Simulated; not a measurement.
# PbVO3, r2SCAN: a self-consistent calculation at fixed positions

Program: an electronic-structure code (development build), plane waves with its own PAW datasets. The cell is strained, with displaced atoms. It was generated, and needn't be a real material.

## Input

Lengths are in Å, energies in eV and positions fractional. Keys for the starting density, mixing and convergence are left out.

```yaml
crystal:
  lattice:
    - [3.744957, 0.044503, -0.016686]
    - [0.044503, 3.834127, -0.008137]
    - [-0.020591, -0.010041, 4.56841]
  atoms:
    - { symbol: Pb, position: [0.033656, 0.026773, 0.998098] }
    - { symbol: V, position: [0.504807, 0.511777, 0.563421] }
    - { symbol: O, position: [0.47743, 0.536077, 0.20116] }
    - { symbol: O, position: [0.505972, 0.003811, 0.69883] }
    - { symbol: O, position: [0.048356, 0.528369, 0.679353] }
kpoints:
  mp_grid: { grid: [5, 5, 4], shift: [0.0, 0.5, 0.0] }
magnetization:
  spin_polarized: false
scf:
  occupations: { method: cold, width: 0.015 }
  lower_state_search: "off"
hamiltonian:
  pseudopotentials: { kind: paw }
  xc: r2scan
basis:
  ecutwfc: 500
```

## Result

- Free energy: -16545.7143 eV per cell, -3309.1429 eV per atom (its zero depends on the PAW datasets)
- Energy extrapolated to zero smearing: -16545.7142 eV per cell
- Valence electrons: 45
- k-points at the start of the run: 51
- Spin: not polarised

Electrons near each atom are the smooth valence density's integral over a sphere (radii in Å: Pb 1.40, V 1.40, O 0.95). The spheres may overlap, only waves up to 11 Å⁻¹ are summed, and the values aren't ionic charges.

| Atom | Electrons |
|---|---|
| Pb 1 | 11.96 |
| V 2 | 13.63 |
| O 3 | 5.74 |
| O 4 | 5.75 |
| O 5 | 5.78 |

Long-wave Fourier components of the smooth valence density, as the integral over the cell of the density times exp(-iG·r), in electrons:

| h k l | d, Å | Re | Im |
|---|---|---|---|
| 0 0 1 | 4.568 | -1.68 | 8.87 |
| 0 1 0 | 3.833 | -5.17 | 1.08 |
| 1 0 0 | 3.744 | -5.66 | -3.64 |
| 0 1 -1 | 2.942 | 13.8 | -3.13 |
| 0 1 1 | 2.930 | 13.9 | -0.48 |
| 1 0 -1 | 2.909 | 12.4 | -2.08 |
| 1 0 1 | 2.883 | 13.1 | -0.67 |
| 1 1 0 | 2.710 | 10.0 | -1.38 |
| 1 -1 0 | 2.648 | 9.54 | 2.17 |
| 1 1 -1 | 2.341 | 4.45 | 5.06 |
| 1 1 1 | 2.321 | 0.82 | -9.59 |
| 1 -1 -1 | 2.294 | 2.34 | 7.02 |
| 1 -1 1 | 2.287 | 3.63 | -7.62 |
| 0 0 2 | 2.284 | 1.89 | -11.7 |

This state isn't known to be the ground state.
